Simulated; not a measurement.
# C4SiSOH12, a composed functional: a self-consistent calculation at fixed positions

Program: an electronic-structure code (development build), plane waves with its own PAW datasets. The system is an isolated atom, molecule or cluster in a periodic box.

## Input

Lengths are in Å, energies in eV and positions fractional. Keys for the starting density, mixing and convergence are left out.

```yaml
crystal:
  lattice:
    - [15.200652, 0.0, 0.0]
    - [0.0, 13.521955, 0.0]
    - [0.0, 0.0, 15.209375]
  atoms:
    - { symbol: C, position: [0.487248104, 0.513681829, 0.41875065] }
    - { symbol: Si, position: [0.524755219, 0.535093591, 0.534656356] }
    - { symbol: C, position: [0.465986292, 0.458861287, 0.614225079] }
    - { symbol: S, position: [0.341114108, 0.471759891, 0.587358928] }
    - { symbol: O, position: [0.322426208, 0.590790565, 0.629971429] }
    - { symbol: C, position: [0.517018565, 0.426306761, 0.391834914] }
    - { symbol: C, position: [0.646728852, 0.502561723, 0.539726176] }
    - { symbol: H, position: [0.411519361, 0.521151327, 0.420734271] }
    - { symbol: H, position: [0.511654154, 0.575876485, 0.380237817] }
    - { symbol: H, position: [0.515325903, 0.637545851, 0.559240742] }
    - { symbol: H, position: [0.472709218, 0.48237438, 0.676382789] }
    - { symbol: H, position: [0.478484732, 0.381323167, 0.602852786] }
    - { symbol: H, position: [0.357347025, 0.59963561, 0.677758712] }
    - { symbol: H, position: [0.485379251, 0.362454149, 0.435128262] }
    - { symbol: H, position: [0.586418116, 0.410928082, 0.400536494] }
    - { symbol: H, position: [0.496729814, 0.398721789, 0.322241288] }
    - { symbol: H, position: [0.677573792, 0.576931321, 0.584181627] }
    - { symbol: H, position: [0.649412149, 0.435886448, 0.580969747] }
    - { symbol: H, position: [0.670304132, 0.501529887, 0.479293851] }
kpoints:
  mp_grid: { grid: [1, 1, 1], shift: [0.0, 0.0, 0.0] }
magnetization:
  spin_polarized: false
scf:
  occupations: { method: gaussian, width: 0.0185 }
  lower_state_search: "off"
hamiltonian:
  pseudopotentials: { kind: paw }
  xc: { exchange: { slater: 0.77, rpbe: 0.23 }, correlation: lyp }
basis:
  ecutwfc: 420
```

## Result

- Free energy: -3168.8355 eV per cell, -166.7808 eV per atom (its zero depends on the PAW datasets)
- Energy extrapolated to zero smearing: -3168.8355 eV per cell
- Valence electrons: 44
- k-points at the start of the run: 1
- Spin: not polarised

Electrons near each atom are the smooth valence density's integral over a sphere (radii in Å: C 1.06, Si 1.40, S 1.32, O 0.95, H 0.66). The spheres may overlap, only waves up to 11 Å⁻¹ are summed, and the values aren't ionic charges.

| Atom | Electrons |
|---|---|
| C 1 | 4.80 |
| Si 2 | 4.52 |
| C 3 | 4.44 |
| S 4 | 5.48 |
| O 5 | 5.84 |
| C 6 | 4.79 |
| C 7 | 4.40 |
| H 8 | 0.78 |
| H 9 | 0.86 |
| H 10 | 0.74 |
| H 11 | 0.97 |
| H 12 | 0.86 |
| H 13 | 1.21 |
| H 14 | 0.77 |
| H 15 | 0.88 |
| H 16 | 0.78 |
| H 17 | 0.65 |
| H 18 | 0.84 |
| H 19 | 0.99 |

Long-wave Fourier components of the smooth valence density, as its integral over the cell times exp(-iG·r), in electrons:

| h k l | d, Å | Re | Im |
|---|---|---|---|
| 0 0 1 | 15.209 | -35.0 | 7.87 |
| 1 0 0 | 15.201 | -33.0 | -5.80 |
| 0 1 0 | 13.522 | -39.2 | 0.07 |
| 1 0 1 | 10.752 | 32.5 | 0.15 |
| 1 0 -1 | 10.752 | 20.0 | 5.84 |
| 0 1 1 | 10.106 | 28.0 | -7.00 |
| 0 1 -1 | 10.106 | 34.6 | 6.98 |
| 1 1 0 | 10.103 | 31.6 | 6.28 |
| 1 -1 0 | 10.103 | 27.1 | 3.27 |
| 1 1 1 | 8.416 | -28.1 | 0.67 |
| 1 1 -1 | 8.416 | -21.3 | -7.37 |
| 1 -1 1 | 8.416 | -29.4 | -0.19 |
| 1 -1 -1 | 8.416 | -14.9 | -2.60 |
| 0 0 2 | 7.605 | 14.2 | -10.8 |

This state isn't known to be the ground state.
